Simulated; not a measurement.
# Sc4Se6, LDA with spin-orbit coupling: a self-consistent calculation at fixed positions

Program: an electronic-structure code (development build), plane waves with its own PAW datasets. The cell is a known structure type with other elements put in, then strained and with its atoms displaced. It was generated, and needn't be a real material.

## Input

Lengths are in Å, energies in eV and positions fractional. Keys for the starting density, mixing and convergence are left out.

```yaml
crystal:
  lattice:
    - [3.059735, -5.819154, -0.135609]
    - [3.150793, -2.169401, -5.682357]
    - [7.098041, 0.068623, -0.070754]
  atoms:
    - { symbol: Sc, position: [0.65445, 0.650618, 0.025613] }
    - { symbol: Sc, position: [0.858944, 0.765859, 0.468589] }
    - { symbol: Sc, position: [0.322566, 0.385354, 0.981824] }
    - { symbol: Sc, position: [0.21059, 0.198538, 0.502281] }
    - { symbol: Se, position: [0.085357, 0.737615, 0.732328] }
    - { symbol: Se, position: [0.449741, 0.085949, 0.722592] }
    - { symbol: Se, position: [0.720225, 0.461881, 0.785179] }
    - { symbol: Se, position: [0.878726, 0.281418, 0.262539] }
    - { symbol: Se, position: [0.521713, 0.003512, 0.251759] }
    - { symbol: Se, position: [0.28689, 0.534941, 0.26122] }
kpoints:
  mp_grid: { grid: [4, 3, 3], shift: [0.5, 0.0, 0.0] }
magnetization:
  noncollinear: true
  spin_orbit: true
scf:
  occupations: { method: cold, width: 0.0187 }
hamiltonian:
  pseudopotentials: { kind: paw_fr }
  xc: lda
basis:
  ecutwfc: 420
```

## Result

- Free energy: -40670.0217 eV per cell, -4067.0022 eV per atom (its zero depends on the PAW datasets)
- Energy extrapolated to zero smearing: -40670.0217 eV per cell
- Valence electrons: 140
- k-points at the start of the run: 18
- Spin: spinor wavefunctions, with every site's spin moment under 0.01 μB

Electrons near each atom are the smooth valence density's integral over a sphere (radii in Å: Sc 1.40, Se 1.40). The spheres may overlap, only waves up to 11 Å⁻¹ are summed, and the values aren't ionic charges.

| Atom | Electrons |
|---|---|
| Sc 1 | 9.83 |
| Sc 2 | 9.64 |
| Sc 3 | 9.79 |
| Sc 4 | 10.13 |
| Se 5 | 15.11 |
| Se 6 | 15.16 |
| Se 7 | 15.31 |
| Se 8 | 15.05 |
| Se 9 | 15.32 |
| Se 10 | 15.45 |

Long-wave Fourier components of the smooth valence density, as the integral over the cell of the density times exp(-iG·r), in electrons:

| h k l | d, Å | Re | Im |
|---|---|---|---|
| 0 0 1 | 6.018 | -3.21 | -2.60 |
| 0 1 0 | 5.610 | -13.4 | -5.96 |
| 1 1 1 | 5.513 | 9.26 | -5.89 |
| 1 0 0 | 5.412 | -12.0 | -2.24 |
| 1 1 0 | 4.944 | -20.3 | 7.36 |
| 0 1 1 | 4.912 | -29.5 | 0.69 |
| 1 0 1 | 4.763 | -16.1 | 8.28 |
| 0 1 -1 | 3.596 | -6.11 | 0.92 |
| 1 0 -1 | 3.548 | -12.3 | 2.89 |
| 1 1 2 | 3.533 | -10.6 | 0.34 |
| 1 2 1 | 3.424 | -7.20 | 3.23 |
| 1 -1 0 | 3.317 | -10.2 | -12.2 |
| 2 1 1 | 3.285 | -5.05 | -2.43 |
| 1 1 -1 | 3.099 | 8.69 | -4.45 |

This state isn't known to be the ground state.
